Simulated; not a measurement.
# Mg2Sb2Sr, a composed functional: a self-consistent calculation at fixed positions

Program: an electronic-structure code (development build), plane waves with its own PAW datasets. The cell is strained, with displaced atoms. It was generated, and needn't be a real material.

## Input

Lengths are in Å, energies in eV and positions fractional. Keys for the starting density, mixing and convergence are left out.

```yaml
crystal:
  lattice:
    - [4.505495, 0.000189, -0.075131]
    - [-2.252584, 4.029425, 0.076689]
    - [-0.125164, 0.075261, 7.528049]
  atoms:
    - { symbol: Mg, position: [0.372614, 0.671454, 0.632751] }
    - { symbol: Mg, position: [0.689259, 0.323077, 0.38622] }
    - { symbol: Sb, position: [0.35063, 0.675696, 0.267642] }
    - { symbol: Sb, position: [0.62095, 0.339204, 0.721272] }
    - { symbol: Sr, position: [0.022564, 0.022337, 0.990837] }
kpoints:
  mp_grid: { grid: [3, 3, 1], shift: [0, 0, 0] }
magnetization:
  spin_polarized: false
scf:
  occupations: { method: methfessel_paxton, width: 0.0747 }
hamiltonian:
  pseudopotentials: { kind: paw }
  xc:
    exchange: pbe
    correlation: pbe
    exx: [{ coeff: 0.313, omega: 0.735 }, { coeff: 0.047 }]
basis:
  ecutwfc: 420
```

## Result

The hybrid ran on the mesh above. Its free energy and density were then corrected to a 5×5×3 mesh, by adding the change that a PBE run showed between the two meshes.

- Free energy: -20377.0552 eV per cell, -4075.4110 eV per atom (its zero depends on the PAW datasets)
- Valence electrons: 60
- k-points at the start of the run: 5
- Spin: not polarised

Electrons near each atom are the smooth valence density's integral over a sphere (radii in Å: Mg 1.40, Sb 1.40, Sr 1.40). The spheres may overlap, only waves up to 11 Å⁻¹ are summed, and the values aren't ionic charges.

| Atom | Electrons |
|---|---|
| Mg 1 | 9.18 |
| Mg 2 | 9.09 |
| Sb 3 | 13.35 |
| Sb 4 | 13.47 |
| Sr 5 | 8.03 |

Long-wave Fourier components of the smooth valence density, as its integral over the cell times exp(-iG·r), in electrons:

| h k l | d, Å | Re | Im |
|---|---|---|---|
| 0 0 1 | 7.524 | -8.66 | 1.10 |
| 0 1 0 | 4.029 | -12.1 | -0.49 |
| 1 0 0 | 3.932 | -16.8 | -0.48 |
| 1 -1 0 | 3.930 | -8.70 | 0.60 |
| 0 0 2 | 3.762 | -14.2 | -0.77 |
| 0 1 1 | 3.581 | 20.3 | -0.52 |
| 1 -1 -1 | 3.540 | 1.90 | -4.35 |
| 0 1 -1 | 3.523 | 3.66 | 1.35 |
| 1 0 -1 | 3.513 | 19.4 | 0.27 |
| 1 0 1 | 3.458 | 6.70 | -5.75 |
| 1 -1 1 | 3.430 | 20.9 | 4.67 |
| 0 1 2 | 2.777 | 19.8 | -1.18 |
| 1 -1 -2 | 2.772 | 1.89 | 1.29 |
| 1 0 -2 | 2.745 | 22.1 | -1.79 |

This state isn't known to be the ground state.
